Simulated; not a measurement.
# Yb2Eu2Se6, PBEsol +U: a self-consistent calculation at fixed positions

Program: an electronic-structure code (development build), plane waves with its own PAW datasets. The cell is a slab in vacuum. It was generated, and needn't be a real material.

## Input

Lengths are in Å, energies in eV and positions fractional. Keys for the starting density, mixing and convergence are left out.

```yaml
crystal:
  lattice:
    - [4.197384, 0.0, 0.0]
    - [0.291807, -10.124652, 0.0]
    - [0.0, 0.0, 22.58170775]
  atoms:
    - { symbol: Yb, position: [0.097475, 0.991076, 0.37641086], spin: 1.0 }
    - { symbol: Yb, position: [0.118987, 0.471114, 0.38235662], spin: 1.0 }
    - { symbol: Eu, position: [0.057689, 0.82054, 0.53366525], spin: 7.0 }
    - { symbol: Eu, position: [0.450732, 0.251167, 0.53313788], spin: 7.0 }
    - { symbol: Se, position: [0.544252, 0.761756, 0.62358914] }
    - { symbol: Se, position: [0.007978, 0.249149, 0.4455292] }
    - { symbol: Se, position: [0.511498, 0.95876, 0.47328041] }
    - { symbol: Se, position: [0.07502, 0.461805, 0.58298902] }
    - { symbol: Se, position: [0.035613, 0.062303, 0.59023779] }
    - { symbol: Se, position: [0.531343, 0.57134, 0.48349375] }
kpoints:
  mp_grid: { grid: [4, 2, 1], shift: [0.0, 0.0, 0.0] }
magnetization:
  spin_polarized: true
scf:
  occupations: { method: cold, width: 0.0125 }
  lower_state_search: full
hamiltonian:
  pseudopotentials: { kind: paw }
  xc: pbesol
  hubbard:
    projectors: all-electron-ortho-atomic
    sites:
      - { species: Eu, l: f, u: 4.9, j: 0.61 }
      - { species: Yb, l: f, u: 8.19, j: 0.65 }
efield:
  axis: 3
  dipole_correction: true
  amplitude: -0.216
basis:
  ecutwfc: 420
```

## Result

- Free energy: -77231.2537 eV per cell, -7723.1254 eV per atom (its zero depends on the PAW datasets)
- Energy extrapolated to zero smearing: -77231.2538 eV per cell
- Valence electrons: 178
- k-points at the start of the run: 6
- Spin: collinear
- Total spin moment of the cell: about -1.8 μB

Electrons near each atom are the smooth valence density's integral over a sphere (radii in Å: Yb 1.40, Eu 1.40, Se 1.40). The spheres may overlap, only waves up to 11 Å⁻¹ are summed, and the values aren't ionic charges. The spin moments are the program's own, from other spheres that don't overlap.

| Atom | Electrons | Spin moment, μB |
|---|---|---|
| Yb 1 | 22.04 | 0.00 |
| Yb 2 | 22.07 | -0.01 |
| Eu 3 | 14.81 | 6.52 |
| Eu 4 | 14.82 | -6.61 |
| Se 5 | 14.70 | -0.66 |
| Se 6 | 15.10 | 0.02 |
| Se 7 | 15.03 | -0.03 |
| Se 8 | 14.69 | -0.32 |
| Se 9 | 14.88 | -0.11 |
| Se 10 | 14.75 | -0.12 |

Long-wave Fourier components of the smooth valence density, as its integral over the cell times exp(-iG·r), in electrons:

| h k l | d, Å | Re | Im |
|---|---|---|---|
| 0 0 1 | 22.582 | -152 | -7.49 |
| 0 0 2 | 11.291 | 88.8 | 8.11 |
| 0 1 0 | 10.125 | 8.61 | -3.39 |
| 0 1 1 | 9.239 | -18.2 | 5.31 |
| 0 1 -1 | 9.239 | 4.22 | 4.35 |
| 0 1 2 | 7.538 | 19.2 | -8.65 |
| 0 1 -2 | 7.538 | -12.6 | -6.07 |
| 0 0 3 | 7.527 | -19.1 | -0.38 |
| 0 1 3 | 6.041 | -12.0 | 9.29 |
| 0 1 -3 | 6.041 | 11.6 | 5.08 |
| 0 0 4 | 5.645 | -26.2 | -10.8 |
| 0 2 0 | 5.062 | 32.6 | 14.6 |
| 0 2 1 | 4.940 | -18.7 | -39.6 |
| 0 2 -1 | 4.940 | -28.5 | 15.9 |

This state isn't known to be the ground state.
